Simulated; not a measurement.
# Na2Eu2As2S8, a composed functional: a self-consistent calculation at fixed positions

Program: an electronic-structure code (development build), plane waves with its own PAW datasets. The cell is strained, with displaced atoms. It was generated, and needn't be a real material.

## Input

Lengths are in Å, energies in eV and positions fractional. Keys for the starting density, mixing and convergence are left out.

```yaml
crystal:
  lattice:
    - [-10.112853, -0.071971, 0.074494]
    - [-0.061051, -5.037973, 3.44318]
    - [0.010658, 5.006213, 3.396402]
  atoms:
    - { symbol: Na, position: [0.754273, 0.772607, 0.405498] }
    - { symbol: Na, position: [0.243338, 0.415899, 0.766736] }
    - { symbol: Eu, position: [0.505706, 0.036667, 0.040531] }
    - { symbol: Eu, position: [0.995226, 0.01651, 0.030977] }
    - { symbol: As, position: [0.258376, 0.77298, 0.337699] }
    - { symbol: As, position: [0.748487, 0.347509, 0.795481] }
    - { symbol: S, position: [0.433302, 0.599751, 0.183304] }
    - { symbol: S, position: [0.573698, 0.164991, 0.614973] }
    - { symbol: S, position: [0.071384, 0.611603, 0.174954] }
    - { symbol: S, position: [0.920611, 0.166279, 0.601484] }
    - { symbol: S, position: [0.243729, 0.867849, 0.724143] }
    - { symbol: S, position: [0.748069, 0.74992, 0.863481] }
    - { symbol: S, position: [0.755102, 0.305187, 0.12465] }
    - { symbol: S, position: [0.254054, 0.13066, 0.290279] }
kpoints:
  mp_grid: { grid: [2, 3, 3], shift: [0.5, 0.5, 0.5] }
magnetization:
  spin_polarized: false
scf:
  occupations: { method: fermi_dirac }
  lower_state_search: standard
hamiltonian:
  pseudopotentials: { kind: paw }
  xc: { exchange: r2scan, correlation: pbesol }
basis:
  ecutwfc: 500
```

## Result

- Free energy: -37573.7050 eV per cell, -2683.8361 eV per atom (its zero depends on the PAW datasets)
- Energy extrapolated to zero smearing: -37573.5566 eV per cell
- Valence electrons: 130
- k-points at the start of the run: 9
- Spin: not polarised

Electrons near each atom are the smooth valence density's integral over a sphere (radii in Å: Na 1.40, Eu 1.40, As 1.40, S 1.32). The spheres may overlap, only waves up to 11 Å⁻¹ are summed, and the values aren't ionic charges.

| Atom | Electrons |
|---|---|
| Na 1 | 8.25 |
| Na 2 | 8.22 |
| Eu 3 | 14.61 |
| Eu 4 | 14.61 |
| As 5 | 14.57 |
| As 6 | 14.62 |
| S 7 | 5.47 |
| S 8 | 5.41 |
| S 9 | 5.38 |
| S 10 | 5.43 |
| S 11 | 5.41 |
| S 12 | 5.36 |
| S 13 | 5.56 |
| S 14 | 5.38 |

Long-wave Fourier components of the smooth valence density, as its integral over the cell times exp(-iG·r), in electrons:

| h k l | d, Å | Re | Im |
|---|---|---|---|
| 1 0 0 | 10.111 | -0.25 | 1.56 |
| 0 1 0 | 5.677 | 18.2 | -0.56 |
| 0 0 1 | 5.629 | 19.3 | -3.52 |
| 2 0 0 | 5.056 | -21.2 | 0.74 |
| 0 1 -1 | 5.022 | -12.8 | -0.58 |
| 1 1 0 | 4.993 | 17.0 | -1.42 |
| 1 0 1 | 4.927 | -16.1 | 8.09 |
| 1 0 -1 | 4.910 | 16.9 | 5.34 |
| 1 -1 0 | 4.908 | -16.5 | -4.24 |
| 1 1 -1 | 4.523 | 1.83 | 1.02 |
| 1 -1 1 | 4.472 | -1.12 | -2.04 |
| 2 1 0 | 3.814 | 26.1 | -9.54 |
| 2 0 1 | 3.769 | 28.0 | -12.9 |
| 2 0 -1 | 3.754 | 22.6 | 9.75 |

This state isn't known to be the ground state.
